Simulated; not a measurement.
# Ru2F4, a composed functional: a self-consistent calculation at fixed positions

Program: an electronic-structure code (development build), plane waves with its own PAW datasets. The cell is a known structure type with other elements put in, at an estimated volume. It was generated, and needn't be a real material.

## Input

Lengths are in Å, energies in eV and positions fractional. Keys for the starting density, mixing and convergence are left out.

```yaml
crystal:
  lattice:
    - [4.60764035, 0.0, 0.0]
    - [0.0, 4.55744902, 0.0]
    - [-0.3871017, 0.0, 3.31020315]
  atoms:
    - { symbol: Ru, position: [0.0, 0.0, 0.0] }
    - { symbol: Ru, position: [0.5, 0.5, 0.5] }
    - { symbol: F, position: [0.3, 0.3, 0.044] }
    - { symbol: F, position: [0.2, 0.8, 0.456] }
    - { symbol: F, position: [0.7, 0.7, 0.956] }
    - { symbol: F, position: [0.8, 0.2, 0.544] }
kpoints:
  mp_grid: { grid: [2, 2, 3], shift: [0, 0, 0] }
magnetization:
  spin_polarized: false
scf:
  occupations: { method: gaussian, width: 0.1422 }
hamiltonian:
  pseudopotentials: { kind: paw }
  xc:
    exchange: hjs_pbesol
    correlation: pbesol
    exx: { coeff: 0.304, omega: 0.254 }
basis:
  ecutwfc: 420
```

## Result

The hybrid ran on the mesh above. Its free energy and density were then corrected to a 4×4×5 mesh, by adding the change that a PBEsol run showed between the two meshes.

- Free energy: -14886.1538 eV per cell, -2481.0256 eV per atom (its zero depends on the PAW datasets)
- Valence electrons: 60
- k-points at the start of the run: 8
- Spin: not polarised

Electrons near each atom are the smooth valence density's integral over a sphere (radii in Å: Ru 1.40, F 0.96). The spheres may overlap, only waves up to 11 Å⁻¹ are summed, and the values aren't ionic charges.

| Atom | Electrons |
|---|---|
| Ru 1 | 15.62 |
| Ru 2 | 15.62 |
| F 3 | 6.87 |
| F 4 | 6.87 |
| F 5 | 6.87 |
| F 6 | 6.87 |

Long-wave Fourier components of the smooth valence density, as its integral over the cell times exp(-iG·r), in electrons:

| h k l | d, Å | Re | Im |
|---|---|---|---|
| 1 1 0 | 3.229 | 22.5 | 0.00 |
| 1 -1 0 | 3.229 | 22.5 | 0.00 |
| 1 0 -1 | 2.844 | 17.7 | 0.00 |
| 0 1 1 | 2.678 | 11.3 | 0.00 |
| 0 1 -1 | 2.678 | 11.3 | 0.00 |
| 1 0 1 | 2.545 | 5.40 | 0.00 |
| 1 1 -1 | 2.413 | -18.0 | 0.00 |
| 1 -1 -1 | 2.413 | 18.0 | 0.00 |
| 2 0 0 | 2.288 | -0.28 | 0.00 |
| 0 2 0 | 2.279 | -0.31 | 0.00 |
| 1 1 1 | 2.222 | -13.8 | 0.00 |
| 1 -1 1 | 2.222 | 13.8 | 0.00 |
| 2 1 0 | 2.045 | 9.06 | 0.00 |
| 2 -1 0 | 2.045 | -9.06 | 0.00 |

This state isn't known to be the ground state.
